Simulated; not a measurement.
# Cl2Ba2O2Pd, r2SCAN: a self-consistent calculation at fixed positions

Program: an electronic-structure code (development build), plane waves with its own PAW datasets. The cell is a known structure type with other elements put in, then strained and with its atoms displaced. It was generated, and needn't be a real material.

## Input

Lengths are in Å, energies in eV and positions fractional. Keys for the starting density, mixing and convergence are left out.

```yaml
crystal:
  lattice:
    - [-0.002787, 4.569725, -0.022201]
    - [4.506434, -0.002787, 0.05758]
    - [2.154143, 2.321132, -7.502744]
  atoms:
    - { symbol: Cl, position: [0.775852, 0.261373, 0.497845] }
    - { symbol: Cl, position: [0.232424, 0.747687, 0.508872] }
    - { symbol: Ba, position: [0.353439, 0.390239, 0.267158] }
    - { symbol: Ba, position: [0.632231, 0.665651, 0.716303] }
    - { symbol: O, position: [0.497057, 0.012968, 0.99215] }
    - { symbol: O, position: [0.991999, 0.505577, 0.991484] }
    - { symbol: Pd, position: [0.002723, 0.003973, 0.003972] }
kpoints:
  mp_grid: { grid: [4, 4, 3], shift: [0.5, 0.5, 0.0] }
magnetization:
  spin_polarized: false
scf:
  occupations: { method: fermi_dirac }
  lower_state_search: "off"
hamiltonian:
  pseudopotentials: { kind: paw }
  xc: r2scan
basis:
  ecutwfc: 500
```

## Result

- Free energy: -22226.1190 eV per cell, -3175.1599 eV per atom (its zero depends on the PAW datasets)
- Energy extrapolated to zero smearing: -22226.0670 eV per cell
- Valence electrons: 64
- k-points at the start of the run: 24
- Spin: not polarised

Electrons near each atom are the smooth valence density's integral over a sphere (radii in Å: Cl 1.28, Ba 1.40, O 0.95, Pd 1.40). The spheres may overlap, only waves up to 11 Å⁻¹ are summed, and the values aren't ionic charges.

| Atom | Electrons |
|---|---|
| Cl 1 | 6.42 |
| Cl 2 | 6.42 |
| Ba 3 | 7.40 |
| Ba 4 | 7.44 |
| O 5 | 5.49 |
| O 6 | 5.49 |
| Pd 7 | 16.92 |

Long-wave Fourier components of the smooth valence density, as its integral over the cell times exp(-iG·r), in electrons:

| h k l | d, Å | Re | Im |
|---|---|---|---|
| 0 0 1 | 7.518 | 13.1 | 0.34 |
| 1 0 1 | 4.384 | 5.78 | -1.11 |
| 1 0 0 | 4.360 | 8.41 | -0.42 |
| 0 1 0 | 4.347 | 6.58 | 0.71 |
| 0 1 1 | 4.285 | 7.06 | -0.11 |
| 0 0 2 | 3.759 | 23.5 | -0.97 |
| 0 1 -1 | 3.394 | 20.3 | -1.81 |
| 1 0 2 | 3.393 | 20.2 | 0.35 |
| 1 0 -1 | 3.360 | 18.3 | 0.21 |
| 0 1 2 | 3.309 | 19.5 | -1.73 |
| 1 -1 0 | 3.210 | 2.57 | 0.89 |
| 1 1 1 | 3.207 | 2.74 | -1.11 |
| 1 -1 1 | 2.979 | 8.74 | -1.93 |
| 1 1 0 | 2.962 | 8.32 | -0.50 |

This state isn't known to be the ground state.
